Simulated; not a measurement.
# Pb4Ru4, PBE: a self-consistent calculation at fixed positions

Program: an electronic-structure code (development build), plane waves with its own PAW datasets. The cell is a known structure type with other elements put in, at an estimated volume. It was generated, and needn't be a real material.

## Input

Lengths are in Å, energies in eV and positions fractional. Keys for the starting density, mixing and convergence are left out.

```yaml
crystal:
  lattice:
    - [7.523772, 0.0, 0.0]
    - [0.0, 4.434612, 0.0]
    - [0.0, 0.0, 5.823119]
  atoms:
    - { symbol: Pb, position: [0.181, 0.25, 0.128] }
    - { symbol: Pb, position: [0.319, 0.75, 0.628] }
    - { symbol: Pb, position: [0.681, 0.25, 0.372] }
    - { symbol: Pb, position: [0.819, 0.75, 0.872] }
    - { symbol: Ru, position: [0.037, 0.25, 0.615] }
    - { symbol: Ru, position: [0.463, 0.75, 0.115] }
    - { symbol: Ru, position: [0.537, 0.25, 0.885] }
    - { symbol: Ru, position: [0.963, 0.75, 0.385] }
kpoints:
  mp_grid: { grid: [3, 4, 3], shift: [0.0, 0.5, 0.0] }
magnetization:
  spin_polarized: false
scf:
  occupations: { method: fermi_dirac }
  lower_state_search: "off"
hamiltonian:
  pseudopotentials: { kind: paw }
  xc: pbe
basis:
  ecutwfc: 420
```

## Result

- Free energy: -71135.0998 eV per cell, -8891.8875 eV per atom (its zero depends on the PAW datasets)
- Energy extrapolated to zero smearing: -71134.9084 eV per cell
- Valence electrons: 120
- k-points at the start of the run: 8
- Spin: not polarised

Electrons near each atom are the smooth valence density's integral over a sphere (radii in Å: Pb 1.40, Ru 1.40). The spheres may overlap, only waves up to 11 Å⁻¹ are summed, and the values aren't ionic charges.

| Atom | Electrons |
|---|---|
| Pb 1 | 11.95 |
| Pb 2 | 11.95 |
| Pb 3 | 11.95 |
| Pb 4 | 11.95 |
| Ru 5 | 14.89 |
| Ru 6 | 14.89 |
| Ru 7 | 14.89 |
| Ru 8 | 14.89 |

Long-wave Fourier components of the smooth valence density, as its integral over the cell times exp(-iG·r), in electrons:

| h k l | d, Å | Re | Im |
|---|---|---|---|
| 1 0 1 | 4.605 | -25.1 | 0.00 |
| 1 0 -1 | 4.605 | -25.1 | 0.00 |
| 2 0 0 | 3.762 | 17.3 | 0.00 |
| 0 1 1 | 3.528 | 4.10 | 0.00 |
| 0 1 -1 | 3.528 | -4.10 | 0.00 |
| 1 1 1 | 3.194 | -12.9 | 0.00 |
| 1 1 -1 | 3.194 | -12.9 | 0.00 |
| 1 -1 1 | 3.194 | 12.9 | 0.00 |
| 1 -1 -1 | 3.194 | 12.9 | 0.00 |
| 2 0 1 | 3.160 | -5.45 | 0.00 |
| 2 0 -1 | 3.160 | 5.45 | 0.00 |
| 0 0 2 | 2.912 | 3.92 | 0.00 |
| 2 1 0 | 2.869 | -38.2 | 0.00 |
| 2 -1 0 | 2.869 | 38.2 | 0.00 |

This state isn't known to be the ground state.
